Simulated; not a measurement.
# O6Sr2CuTe, r2SCAN: a self-consistent calculation at fixed positions

Program: an electronic-structure code (development build), plane waves with its own PAW datasets. The cell is a slab in vacuum. It was generated, and needn't be a real material.

## Input

Lengths are in Å, energies in eV and positions fractional. Keys for the starting density, mixing and convergence are left out.

```yaml
crystal:
  lattice:
    - [5.487409, 0.0, 0.0]
    - [3.008265, 5.207155, 0.0]
    - [0.0, 0.0, 20.73507594]
  atoms:
    - { symbol: O, position: [0.126743, 0.973317, 0.52869356] }
    - { symbol: O, position: [0.604771, 0.022637, 0.54625231] }
    - { symbol: O, position: [0.666845, 0.712172, 0.43713586] }
    - { symbol: O, position: [0.182387, 0.653454, 0.40993339] }
    - { symbol: O, position: [0.104503, 0.444608, 0.5450953] }
    - { symbol: O, position: [0.674449, 0.236145, 0.4150852] }
    - { symbol: Sr, position: [0.191163, 0.186, 0.42263032] }
    - { symbol: Sr, position: [0.574537, 0.502889, 0.53679323] }
    - { symbol: Cu, position: [0.88863, 0.859926, 0.47833195] }
    - { symbol: Te, position: [0.245768, 0.146279, 0.59006661] }
kpoints:
  mp_grid: { grid: [4, 4, 1], shift: [0.0, 0.5, 0.0] }
magnetization:
  spin_polarized: false
scf:
  occupations: { method: fermi_dirac, width: 0.0568 }
  lower_state_search: "off"
hamiltonian:
  pseudopotentials: { kind: paw }
  xc: r2scan
efield:
  axis: 3
  dipole_correction: true
  amplitude: 0.248
basis:
  ecutwfc: 500
```

## Result

- Free energy: -24143.2522 eV per cell, -2414.3252 eV per atom (its zero depends on the PAW datasets)
- Energy extrapolated to zero smearing: -24143.2272 eV per cell
- Valence electrons: 91
- k-points at the start of the run: 8
- Spin: not polarised

Electrons near each atom are the smooth valence density's integral over a sphere (radii in Å: O 0.95, Sr 1.40, Cu 1.40, Te 1.40). The spheres may overlap, only waves up to 11 Å⁻¹ are summed, and the values aren't ionic charges.

| Atom | Electrons |
|---|---|
| O 1 | 5.71 |
| O 2 | 5.69 |
| O 3 | 5.44 |
| O 4 | 5.34 |
| O 5 | 5.75 |
| O 6 | 5.36 |
| Sr 7 | 7.92 |
| Sr 8 | 7.97 |
| Cu 9 | 18.65 |
| Te 10 | 14.75 |

Long-wave Fourier components of the smooth valence density, as its integral over the cell times exp(-iG·r), in electrons:

| h k l | d, Å | Re | Im |
|---|---|---|---|
| 0 0 1 | 20.735 | -83.2 | -0.75 |
| 0 0 2 | 10.367 | 62.5 | 1.32 |
| 0 0 3 | 6.912 | -35.6 | -1.40 |
| 0 1 0 | 5.207 | 16.0 | -0.74 |
| 0 0 4 | 5.184 | 10.2 | 0.72 |
| 0 1 1 | 5.050 | -8.42 | 1.65 |
| 0 1 -1 | 5.050 | -21.3 | -4.20 |
| 1 1 0 | 4.955 | -9.86 | 7.22 |
| 1 1 1 | 4.819 | 14.8 | -13.6 |
| 1 1 -1 | 4.819 | 1.84 | -2.21 |
| 1 0 0 | 4.752 | 10.3 | -3.89 |
| 0 1 2 | 4.653 | 0.73 | 2.22 |
| 0 1 -2 | 4.653 | 23.2 | 10.7 |
| 1 0 1 | 4.631 | -3.37 | -0.58 |

This state isn't known to be the ground state.
